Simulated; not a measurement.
# Cl4Bi2Ag2S, r2SCAN: a self-consistent calculation at fixed positions

Program: an electronic-structure code (development build), plane waves with its own PAW datasets. The cell is a crystal's, with a point defect. It was generated, and needn't be a real material.

## Input

Lengths are in Å, energies in eV and positions fractional. Keys for the starting density, mixing and convergence are left out.

```yaml
crystal:
  lattice:
    - [3.902557, -0.024965, -0.008476]
    - [1.994382, -6.716357, -0.011417]
    - [0.018835, -0.00924, -8.66682]
  atoms:
    - { symbol: Cl, position: [0.340713, 0.331691, 0.456376] }
    - { symbol: Cl, position: [0.618604, 0.708914, 0.945333] }
    - { symbol: Cl, position: [0.649434, 0.710234, 0.546236] }
    - { symbol: Cl, position: [0.34516, 0.299142, 0.04747] }
    - { symbol: Bi, position: [0.301544, 0.433663, 0.769379] }
    - { symbol: Bi, position: [0.745678, 0.568033, 0.232791] }
    - { symbol: Ag, position: [0.975786, 5.0e-06, 0.499441] }
    - { symbol: Ag, position: [0.004116, 0.974098, 0.992843] }
    - { symbol: S, position: [0.928885, 0.178183, 0.731838] }
kpoints:
  mp_grid: { grid: [5, 3, 2], shift: [0.5, 0.5, 0.5] }
magnetization:
  spin_polarized: false
scf:
  occupations: { method: cold, width: 0.0728 }
  lower_state_search: "off"
hamiltonian:
  pseudopotentials: { kind: paw }
  xc: r2scan
basis:
  ecutwfc: 500
```

## Result

- Free energy: -45274.0414 eV per cell, -5030.4490 eV per atom (its zero depends on the PAW datasets)
- Energy extrapolated to zero smearing: -45274.0414 eV per cell
- Valence electrons: 102
- k-points at the start of the run: 15
- Spin: not polarised

Electrons near each atom are the smooth valence density's integral over a sphere (radii in Å: Cl 1.28, Bi 1.40, Ag 1.40, S 1.32). The spheres may overlap, only waves up to 11 Å⁻¹ are summed, and the values aren't ionic charges.

| Atom | Electrons |
|---|---|
| Cl 1 | 6.21 |
| Cl 2 | 6.27 |
| Cl 3 | 6.21 |
| Cl 4 | 6.25 |
| Bi 5 | 12.66 |
| Bi 6 | 12.56 |
| Ag 7 | 17.94 |
| Ag 8 | 17.88 |
| S 9 | 5.44 |

Long-wave Fourier components of the smooth valence density, as its integral over the cell times exp(-iG·r), in electrons:

| h k l | d, Å | Re | Im |
|---|---|---|---|
| 0 0 1 | 8.667 | 2.22 | 6.46 |
| 0 1 0 | 6.704 | 5.40 | -0.95 |
| 0 1 1 | 5.308 | 5.45 | 5.71 |
| 0 1 -1 | 5.297 | -9.15 | -0.55 |
| 0 0 2 | 4.333 | 22.8 | 1.04 |
| 1 1 0 | 3.760 | 17.0 | 2.80 |
| 1 0 0 | 3.734 | 17.7 | 2.98 |
| 0 1 2 | 3.643 | 38.9 | 5.50 |
| 0 1 -2 | 3.636 | 38.4 | 4.87 |
| 1 1 1 | 3.455 | -11.4 | 5.00 |
| 1 1 -1 | 3.443 | 10.2 | -6.13 |
| 1 0 1 | 3.434 | 10.8 | -2.67 |
| 1 0 -1 | 3.425 | -13.0 | -3.62 |
| 0 2 0 | 3.352 | 23.6 | 3.62 |

This state isn't known to be the ground state.
